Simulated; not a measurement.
# Ce3Ge, PBE +U: a self-consistent calculation at fixed positions

Program: an electronic-structure code (development build), plane waves with its own PAW datasets. The cell is a known structure type with other elements put in, then strained and with its atoms displaced. It was generated, and needn't be a real material.

## Input

Lengths are in Å, energies in eV and positions fractional. Keys for the starting density, mixing and convergence are left out.

```yaml
crystal:
  lattice:
    - [4.955882, -0.002048, -0.027266]
    - [-0.002048, 4.980803, 0.009011]
    - [-0.027266, 0.009011, 4.867845]
  atoms:
    - { symbol: Ce, position: [0.996271, 0.50345, 0.441446] }
    - { symbol: Ce, position: [0.483926, 0.99189, 0.507811] }
    - { symbol: Ce, position: [0.463572, 0.495572, 0.006405] }
    - { symbol: Ge, position: [0.930788, 0.014136, 0.040031] }
kpoints:
  mp_grid: { grid: [4, 4, 4], shift: [0.0, 0.0, 0.5] }
magnetization:
  spin_polarized: true
scf:
  occupations: { method: fermi_dirac, width: 0.0128 }
hamiltonian:
  pseudopotentials: { kind: paw }
  xc: pbe
  hubbard:
    projectors: all-electron-ortho-atomic
    sites: [{ species: Ce, l: f, u_eff: 5.94 }]
basis:
  ecutwfc: 420
```

## Result

- Free energy: -24020.6077 eV per cell, -6005.1519 eV per atom (its zero depends on the PAW datasets)
- Energy extrapolated to zero smearing: -24020.6068 eV per cell
- Valence electrons: 50
- k-points at the start of the run: 32
- Spin: collinear
- Total spin moment of the cell: about 3.8 μB

Electrons near each atom are the smooth valence density's integral over a sphere (radii in Å: Ce 1.40, Ge 1.40). The spheres may overlap, only waves up to 11 Å⁻¹ are summed, and the values aren't ionic charges. The spin moments are the program's own, from other spheres that don't overlap.

| Atom | Electrons | Spin moment, μB |
|---|---|---|
| Ce 1 | 9.45 | 1.10 |
| Ce 2 | 9.40 | 1.10 |
| Ce 3 | 9.43 | 1.12 |
| Ge 4 | 12.79 | -0.02 |

Long-wave Fourier components of the smooth valence density, as the integral over the cell of the density times exp(-iG·r), in electrons:

| h k l | d, Å | Re | Im |
|---|---|---|---|
| 0 1 0 | 4.981 | 3.77 | -0.71 |
| 1 0 0 | 4.956 | 2.98 | 2.61 |
| 0 0 1 | 4.868 | 4.06 | -5.88 |
| 1 -1 0 | 3.514 | 3.33 | 5.90 |
| 1 1 0 | 3.512 | 4.11 | 4.18 |
| 1 0 -1 | 3.492 | 2.96 | 7.95 |
| 0 1 1 | 3.488 | 3.92 | -1.50 |
| 0 1 -1 | 3.475 | 4.35 | -1.43 |
| 1 0 1 | 3.454 | 5.23 | -1.00 |
| 1 -1 -1 | 2.864 | 18.9 | 6.65 |
| 1 1 -1 | 2.855 | 19.7 | 5.82 |
| 1 1 1 | 2.841 | 21.2 | 3.67 |
| 1 -1 1 | 2.835 | 20.9 | 4.81 |
| 0 2 0 | 2.490 | 17.7 | -1.16 |

This state isn't known to be the ground state. An open f shell has many self-consistent states, and a run often ends in a higher one.
